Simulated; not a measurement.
# S4Tl3Mg, revPBE: a self-consistent calculation at fixed positions

Program: an electronic-structure code (development build), plane waves with its own PAW datasets. The cell is a known structure type with other elements put in, at an estimated volume. It was generated, and needn't be a real material.

## Input

Lengths are in Å, energies in eV and positions fractional. Keys for the starting density, mixing and convergence are left out.

```yaml
crystal:
  lattice:
    - [-3.863991, 3.863991, 3.863991]
    - [3.863991, -3.863991, 3.863991]
    - [3.863991, 3.863991, -3.863991]
  atoms:
    - { symbol: S, position: [0.36, 0.36, 0.36] }
    - { symbol: S, position: [0.64, 0.0, 0.0] }
    - { symbol: S, position: [0.0, 0.0, 0.64] }
    - { symbol: S, position: [0.0, 0.64, 0.0] }
    - { symbol: Tl, position: [0.0, 0.5, 0.5] }
    - { symbol: Tl, position: [0.5, 0.0, 0.5] }
    - { symbol: Tl, position: [0.5, 0.5, 0.0] }
    - { symbol: Mg, position: [0.0, 0.0, 0.0] }
kpoints:
  mp_grid: { grid: [4, 4, 4], shift: [0.5, 0.5, 0.5] }
magnetization:
  spin_polarized: false
scf:
  occupations: { method: fermi_dirac }
  lower_state_search: "off"
hamiltonian:
  pseudopotentials: { kind: paw }
  xc: revpbe
basis:
  ecutwfc: 420
```

## Result

- Free energy: -39910.3911 eV per cell, -4988.7989 eV per atom (its zero depends on the PAW datasets)
- Energy extrapolated to zero smearing: -39910.2760 eV per cell
- Valence electrons: 73
- k-points at the start of the run: 6
- Spin: not polarised

Electrons near each atom are the smooth valence density's integral over a sphere (radii in Å: S 1.32, Tl 1.40, Mg 1.40). The spheres may overlap, only waves up to 11 Å⁻¹ are summed, and the values aren't ionic charges.

| Atom | Electrons |
|---|---|
| S 1 | 5.12 |
| S 2 | 5.12 |
| S 3 | 5.12 |
| S 4 | 5.12 |
| Tl 5 | 11.08 |
| Tl 6 | 11.08 |
| Tl 7 | 11.08 |
| Mg 8 | 9.22 |

Long-wave Fourier components of the smooth valence density, as its integral over the cell times exp(-iG·r), in electrons:

| h k l | d, Å | Re | Im |
|---|---|---|---|
| 0 0 1 | 5.465 | 1.78 | 0.00 |
| 0 1 0 | 5.465 | 1.78 | 0.00 |
| 0 1 -1 | 5.465 | 1.78 | 0.00 |
| 1 0 0 | 5.465 | 1.78 | 0.00 |
| 1 0 -1 | 5.465 | 1.78 | 0.00 |
| 1 -1 0 | 5.465 | 1.78 | 0.00 |
| 1 1 -1 | 3.864 | 24.1 | 0.00 |
| 1 -1 1 | 3.864 | 24.1 | 0.00 |
| 1 -1 -1 | 3.864 | 24.1 | 0.00 |
| 0 2 -1 | 3.155 | -1.38 | -7.19 |
| 1 1 0 | 3.155 | -1.38 | 7.19 |
| 1 1 -2 | 3.155 | -1.38 | 7.19 |
| 2 0 -1 | 3.155 | -1.38 | -7.19 |
| 0 1 1 | 3.155 | -1.38 | 7.19 |

This state isn't known to be the ground state.
